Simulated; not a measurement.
# InSe, a composed functional: a self-consistent calculation at fixed positions

Program: an electronic-structure code (development build), plane waves with its own PAW datasets. The cell is a known structure type with other elements put in, at an estimated volume. It was generated, and needn't be a real material.

## Input

Lengths are in Å, energies in eV and positions fractional. Keys for the starting density, mixing and convergence are left out.

```yaml
crystal:
  lattice:
    - [0.0, 3.025556, 3.025556]
    - [3.025556, 0.0, 3.025556]
    - [3.025556, 3.025556, 0.0]
  atoms:
    - { symbol: In, position: [0.0, 0.0, 0.0] }
    - { symbol: Se, position: [0.5, 0.5, 0.5] }
kpoints:
  mp_grid: { grid: [5, 5, 5], shift: [0.0, 0.0, 0.0] }
magnetization:
  spin_polarized: false
scf:
  occupations: { method: fermi_dirac }
  lower_state_search: "off"
hamiltonian:
  pseudopotentials: { kind: paw }
  xc: { exchange: { pbe: 0.38, rpbe: 0.62 }, correlation: pbesol }
basis:
  ecutwfc: 420
```

## Result

- Free energy: -11092.4697 eV per cell, -5546.2349 eV per atom (its zero depends on the PAW datasets)
- Energy extrapolated to zero smearing: -11092.4452 eV per cell
- Valence electrons: 29
- k-points at the start of the run: 10
- Spin: not polarised

Electrons near each atom are the smooth valence density's integral over a sphere (radii in Å: In 1.40, Se 1.40). The spheres may overlap, only waves up to 11 Å⁻¹ are summed, and the values aren't ionic charges.

| Atom | Electrons |
|---|---|
| In 1 | 11.25 |
| Se 2 | 14.91 |

Long-wave Fourier components of the smooth valence density, as its integral over the cell times exp(-iG·r), in electrons:

| h k l | d, Å | Re | Im |
|---|---|---|---|
| 1 1 1 | 3.494 | -3.45 | 0.00 |
| 0 0 1 | 3.494 | -3.45 | 0.00 |
| 0 1 0 | 3.494 | -3.45 | 0.00 |
| 1 0 0 | 3.494 | -3.45 | 0.00 |
| 0 1 1 | 3.026 | 18.5 | 0.00 |
| 1 0 1 | 3.026 | 18.5 | 0.00 |
| 1 1 0 | 3.026 | 18.5 | 0.00 |
| 0 1 -1 | 2.139 | 13.5 | 0.00 |
| 1 0 -1 | 2.139 | 13.5 | 0.00 |
| 1 1 2 | 2.139 | 13.5 | 0.00 |
| 1 2 1 | 2.139 | 13.5 | 0.00 |
| 1 -1 0 | 2.139 | 13.5 | 0.00 |
| 2 1 1 | 2.139 | 13.5 | 0.00 |
| 0 1 2 | 1.825 | -2.88 | 0.00 |

This state isn't known to be the ground state.
